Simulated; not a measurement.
# Au4Sr2O8, r2SCAN: a self-consistent calculation at fixed positions

Program: an electronic-structure code (development build), plane waves with its own PAW datasets. The cell is a slab in vacuum. It was generated, and needn't be a real material.

## Input

Lengths are in Å, energies in eV and positions fractional. Keys for the starting density, mixing and convergence are left out.

```yaml
crystal:
  lattice:
    - [6.281185, 0.0, 0.0]
    - [0.063966, 6.084556, 0.0]
    - [0.0, 0.0, 15.253123]
  atoms:
    - { symbol: Au, position: [0.704639, 0.72558, 0.144653] }
    - { symbol: Au, position: [0.435401, 0.960143, 0.317965] }
    - { symbol: Au, position: [0.196848, 0.712835, 0.129801] }
    - { symbol: Au, position: [0.398585, 0.468048, 0.317365] }
    - { symbol: Sr, position: [0.454618, 0.21411, 0.05687] }
    - { symbol: Sr, position: [0.932851, 0.218776, 0.228415] }
    - { symbol: O, position: [0.734414, 0.828984, 0.268754] }
    - { symbol: O, position: [0.090043, 0.419877, 0.095461] }
    - { symbol: O, position: [0.13821, 0.574323, 0.281144] }
    - { symbol: O, position: [0.835042, 0.019052, 0.094807] }
    - { symbol: O, position: [0.660431, 0.592981, 0.03093] }
    - { symbol: O, position: [0.321008, 0.990312, 0.198806] }
    - { symbol: O, position: [0.235814, 0.867116, 0.026742] }
    - { symbol: O, position: [0.612699, 0.446757, 0.19488] }
kpoints:
  mp_grid: { grid: [3, 3, 1], shift: [0.0, 0.5, 0.0] }
magnetization:
  spin_polarized: false
scf:
  occupations: { method: fermi_dirac }
  lower_state_search: "off"
hamiltonian:
  pseudopotentials: { kind: paw }
  xc: r2scan
basis:
  ecutwfc: 500
```

## Result

- Free energy: -64296.1139 eV per cell, -4592.5796 eV per atom (its zero depends on the PAW datasets)
- Energy extrapolated to zero smearing: -64295.8747 eV per cell
- Valence electrons: 144
- k-points at the start of the run: 5
- Spin: not polarised

Electrons near each atom are the smooth valence density's integral over a sphere (radii in Å: Au 1.40, Sr 1.40, O 0.95). The spheres may overlap, only waves up to 11 Å⁻¹ are summed, and the values aren't ionic charges.

| Atom | Electrons |
|---|---|
| Au 1 | 18.20 |
| Au 2 | 17.79 |
| Au 3 | 18.06 |
| Au 4 | 17.95 |
| Sr 5 | 7.95 |
| Sr 6 | 8.03 |
| O 7 | 5.53 |
| O 8 | 5.52 |
| O 9 | 5.59 |
| O 10 | 5.49 |
| O 11 | 5.47 |
| O 12 | 5.61 |
| O 13 | 5.54 |
| O 14 | 5.61 |

Long-wave Fourier components of the smooth valence density, as the integral over the cell of the density times exp(-iG·r), in electrons:

| h k l | d, Å | Re | Im |
|---|---|---|---|
| 0 0 1 | 15.253 | 42.8 | -107 |
| 0 0 2 | 7.627 | -35.0 | -34.5 |
| 1 0 0 | 6.281 | -26.6 | -14.4 |
| 0 1 0 | 6.085 | -5.69 | 28.1 |
| 1 0 1 | 5.808 | -2.64 | 25.5 |
| 1 0 -1 | 5.808 | 18.1 | -15.8 |
| 0 1 1 | 5.652 | 18.2 | 19.9 |
| 0 1 -1 | 5.652 | -22.0 | 10.5 |
| 0 0 3 | 5.084 | 7.13 | -7.63 |
| 1 0 2 | 4.848 | 22.3 | -16.0 |
| 1 0 -2 | 4.848 | -1.98 | 21.6 |
| 0 1 2 | 4.756 | 20.6 | -0.89 |
| 0 1 -2 | 4.756 | -16.8 | -6.82 |
| 1 1 0 | 4.393 | -3.29 | 0.49 |

This state isn't known to be the ground state.
